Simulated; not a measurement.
# Tl2Cd2Br2S4, a composed functional: a self-consistent calculation at fixed positions

Program: an electronic-structure code (development build), plane waves with its own PAW datasets. The cell is a known structure type with other elements put in, then strained and with its atoms displaced. It was generated, and needn't be a real material.

## Input

Lengths are in Å, energies in eV and positions fractional. Keys for the starting density, mixing and convergence are left out.

```yaml
crystal:
  lattice:
    - [0.028832, 3.836328, -0.069662]
    - [6.193105, -1.871535, 0.190298]
    - [-0.058377, 0.167668, -9.418442]
  atoms:
    - { symbol: Tl, position: [0.235534, 0.555694, 0.29348] }
    - { symbol: Tl, position: [0.676642, 0.41942, 0.697622] }
    - { symbol: Cd, position: [0.039635, 0.975828, 0.516224] }
    - { symbol: Cd, position: [0.009079, 0.012052, 0.979749] }
    - { symbol: Br, position: [0.64046, 0.251569, 0.098988] }
    - { symbol: Br, position: [0.292246, 0.758763, 0.888824] }
    - { symbol: S, position: [0.923221, 0.864915, 0.269352] }
    - { symbol: S, position: [0.055042, 0.183743, 0.772009] }
    - { symbol: S, position: [0.380048, 0.73122, 0.522328] }
    - { symbol: S, position: [0.67726, 0.318861, 0.455173] }
kpoints:
  mp_grid: { grid: [5, 3, 2], shift: [0.5, 0.0, 0.5] }
magnetization:
  spin_polarized: false
scf:
  occupations: { method: fermi_dirac }
  lower_state_search: "off"
hamiltonian:
  pseudopotentials: { kind: paw }
  xc: { exchange: slater, correlation: none }
basis:
  ecutwfc: 420
```

## Result

- Free energy: -46373.6329 eV per cell, -4637.3633 eV per atom (its zero depends on the PAW datasets)
- Energy extrapolated to zero smearing: -46373.5549 eV per cell
- Valence electrons: 104
- k-points at the start of the run: 15
- Spin: not polarised

Electrons near each atom are the smooth valence density's integral over a sphere (radii in Å: Tl 1.40, Cd 1.40, Br 1.40, S 1.32). The spheres may overlap, only waves up to 11 Å⁻¹ are summed, and the values aren't ionic charges.

| Atom | Electrons |
|---|---|
| Tl 1 | 11.30 |
| Tl 2 | 11.37 |
| Cd 3 | 18.91 |
| Cd 4 | 19.05 |
| Br 5 | 6.05 |
| Br 6 | 6.14 |
| S 7 | 5.18 |
| S 8 | 5.42 |
| S 9 | 5.40 |
| S 10 | 5.27 |

Long-wave Fourier components of the smooth valence density, as its integral over the cell times exp(-iG·r), in electrons:

| h k l | d, Å | Re | Im |
|---|---|---|---|
| 0 0 1 | 9.409 | -7.78 | 3.71 |
| 0 1 0 | 6.206 | 18.7 | -0.53 |
| 0 1 -1 | 5.258 | 0.64 | -9.18 |
| 0 1 1 | 5.107 | 15.1 | -0.80 |
| 0 0 2 | 4.705 | 18.4 | 3.38 |
| 0 1 -2 | 3.808 | 44.7 | 0.80 |
| 0 1 2 | 3.693 | 28.6 | 4.11 |
| 1 0 0 | 3.680 | 25.5 | -5.05 |
| 1 -1 0 | 3.647 | 19.5 | -6.63 |
| 1 0 1 | 3.457 | -3.70 | 1.57 |
| 1 -1 1 | 3.452 | 9.44 | 10.5 |
| 1 0 -1 | 3.398 | 8.66 | 0.99 |
| 1 -1 -1 | 3.352 | -7.34 | 0.56 |
| 0 0 3 | 3.136 | 3.90 | 9.10 |

This state isn't known to be the ground state.
